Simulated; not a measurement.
# Al2Ag2Te4, a composed functional: a self-consistent calculation at fixed positions

Program: an electronic-structure code (development build), plane waves with its own PAW datasets. The cell is strained, with displaced atoms. It was generated, and needn't be a real material.

## Input

Lengths are in Å, energies in eV and positions fractional. Keys for the starting density, mixing and convergence are left out.

```yaml
crystal:
  lattice:
    - [-0.030542, 6.108939, -0.050028]
    - [6.078779, -0.030542, 0.034757]
    - [2.991466, 3.086199, -5.724342]
  atoms:
    - { symbol: Al, position: [0.51524, 0.501639, 0.997773] }
    - { symbol: Al, position: [0.239351, 0.754684, 0.485675] }
    - { symbol: Ag, position: [0.017658, 0.040301, 0.996243] }
    - { symbol: Ag, position: [0.746312, 0.243276, 0.492781] }
    - { symbol: Te, position: [0.362433, 0.376747, 0.754469] }
    - { symbol: Te, position: [0.611452, 0.120198, 0.265289] }
    - { symbol: Te, position: [0.880318, 0.877197, 0.750092] }
    - { symbol: Te, position: [0.145449, 0.629355, 0.242824] }
kpoints:
  mp_grid: { grid: [4, 4, 3], shift: [0.5, 0.0, 0.5] }
magnetization:
  spin_polarized: false
scf:
  occupations: { method: gaussian, width: 0.029 }
  lower_state_search: "off"
hamiltonian:
  pseudopotentials: { kind: paw }
  xc:
    exchange: { pbe: { weight: 1.0, kappa: 0.713, mu: 0.2076 } }
    correlation: { pbe: { weight: 1.0, beta: 0.0412 } }
basis:
  ecutwfc: 420
```

## Result

- Free energy: -44178.9146 eV per cell, -5522.3643 eV per atom (its zero depends on the PAW datasets)
- Energy extrapolated to zero smearing: -44178.9146 eV per cell
- Valence electrons: 108
- k-points at the start of the run: 24
- Spin: not polarised

Electrons near each atom are the smooth valence density's integral over a sphere (radii in Å: Al 1.40, Ag 1.40, Te 1.40). The spheres may overlap, only waves up to 11 Å⁻¹ are summed, and the values aren't ionic charges.

| Atom | Electrons |
|---|---|
| Al 1 | 2.21 |
| Al 2 | 2.30 |
| Ag 3 | 18.42 |
| Ag 4 | 18.33 |
| Te 5 | 14.43 |
| Te 6 | 14.42 |
| Te 7 | 14.33 |
| Te 8 | 14.37 |

Long-wave Fourier components of the smooth valence density, as the integral over the cell of the density times exp(-iG·r), in electrons:

| h k l | d, Å | Re | Im |
|---|---|---|---|
| 0 0 1 | 5.716 | -0.29 | -0.41 |
| 1 0 1 | 5.424 | 15.8 | -14.6 |
| 0 1 0 | 5.392 | 15.6 | -18.4 |
| 1 0 0 | 5.351 | 13.4 | 10.1 |
| 0 1 1 | 5.342 | 12.0 | 11.5 |
| 1 -1 0 | 4.330 | -0.14 | 3.65 |
| 1 1 1 | 4.287 | -0.86 | -8.11 |
| 1 -1 1 | 3.485 | 29.8 | 45.2 |
| 1 1 2 | 3.436 | 26.4 | -44.0 |
| 1 1 0 | 3.424 | 28.3 | 37.6 |
| 1 -1 -1 | 3.419 | 30.0 | -40.9 |
| 1 0 2 | 3.257 | 10.4 | 11.8 |
| 0 1 -1 | 3.245 | 10.5 | 10.2 |
| 0 1 2 | 3.212 | 16.0 | -14.2 |

This state isn't known to be the ground state.
